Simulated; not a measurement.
# Os2Si2Sm, PBE: a self-consistent calculation at fixed positions

Program: an electronic-structure code (development build), plane waves with its own PAW datasets. The cell is strained, with displaced atoms. It was generated, and needn't be a real material.

## Input

Lengths are in Å, energies in eV and positions fractional. Keys for the starting density, mixing and convergence are left out.

```yaml
crystal:
  lattice:
    - [0.023573, 4.176086, -0.108179]
    - [4.09326, 0.023573, -0.062969]
    - [2.132876, 2.227748, -5.053847]
  atoms:
    - { symbol: Os, position: [0.742776, 0.270591, 0.47784] }
    - { symbol: Os, position: [0.255043, 0.792651, 0.487492] }
    - { symbol: Si, position: [0.341048, 0.375534, 0.243165] }
    - { symbol: Si, position: [0.605118, 0.630065, 0.739757] }
    - { symbol: Sm, position: [0.991188, 0.03164, 0.959557] }
kpoints:
  mp_grid: { grid: [5, 5, 4], shift: [0.5, 0.0, 0.5] }
magnetization:
  spin_polarized: true
scf:
  occupations: { method: fermi_dirac }
hamiltonian:
  pseudopotentials: { kind: paw }
  xc: pbe
basis:
  ecutwfc: 420
```

## Result

- Free energy: -32287.7871 eV per cell, -6457.5574 eV per atom (its zero depends on the PAW datasets)
- Energy extrapolated to zero smearing: -32287.6409 eV per cell
- Valence electrons: 56
- k-points at the start of the run: 50
- Spin: collinear
- Total spin moment of the cell: about 5.6 μB

Electrons near each atom are the smooth valence density's integral over a sphere (radii in Å: Os 1.40, Si 1.40, Sm 1.40). The spheres may overlap, only waves up to 11 Å⁻¹ are summed, and the values aren't ionic charges. The spin moments are the program's own, from other spheres that don't overlap.

| Atom | Electrons | Spin moment, μB |
|---|---|---|
| Os 1 | 15.13 | -0.06 |
| Os 2 | 15.16 | -0.06 |
| Si 3 | 4.24 | 0.00 |
| Si 4 | 4.01 | 0.00 |
| Sm 5 | 13.79 | 5.44 |

Long-wave Fourier components of the smooth valence density, as the integral over the cell of the density times exp(-iG·r), in electrons:

| h k l | d, Å | Re | Im |
|---|---|---|---|
| 0 0 1 | 4.962 | -13.7 | 0.31 |
| 1 0 1 | 3.918 | 9.14 | 2.87 |
| 0 1 1 | 3.823 | 5.79 | 0.70 |
| 1 0 0 | 3.777 | 7.31 | 0.17 |
| 0 1 0 | 3.744 | 9.33 | -2.34 |
| 1 1 1 | 2.936 | -7.10 | 2.91 |
| 1 -1 0 | 2.906 | -7.11 | -1.11 |
| 1 0 2 | 2.659 | 5.97 | 4.04 |
| 0 1 2 | 2.611 | 10.2 | 2.41 |
| 1 1 2 | 2.593 | 22.1 | 3.00 |
| 0 1 -1 | 2.535 | 6.82 | -3.03 |
| 1 0 -1 | 2.529 | 8.10 | -1.31 |
| 1 -1 1 | 2.524 | 20.3 | 8.05 |
| 1 -1 -1 | 2.492 | 21.5 | 1.41 |

This state isn't known to be the ground state. An open f shell has many self-consistent states, and a run often ends in a higher one.
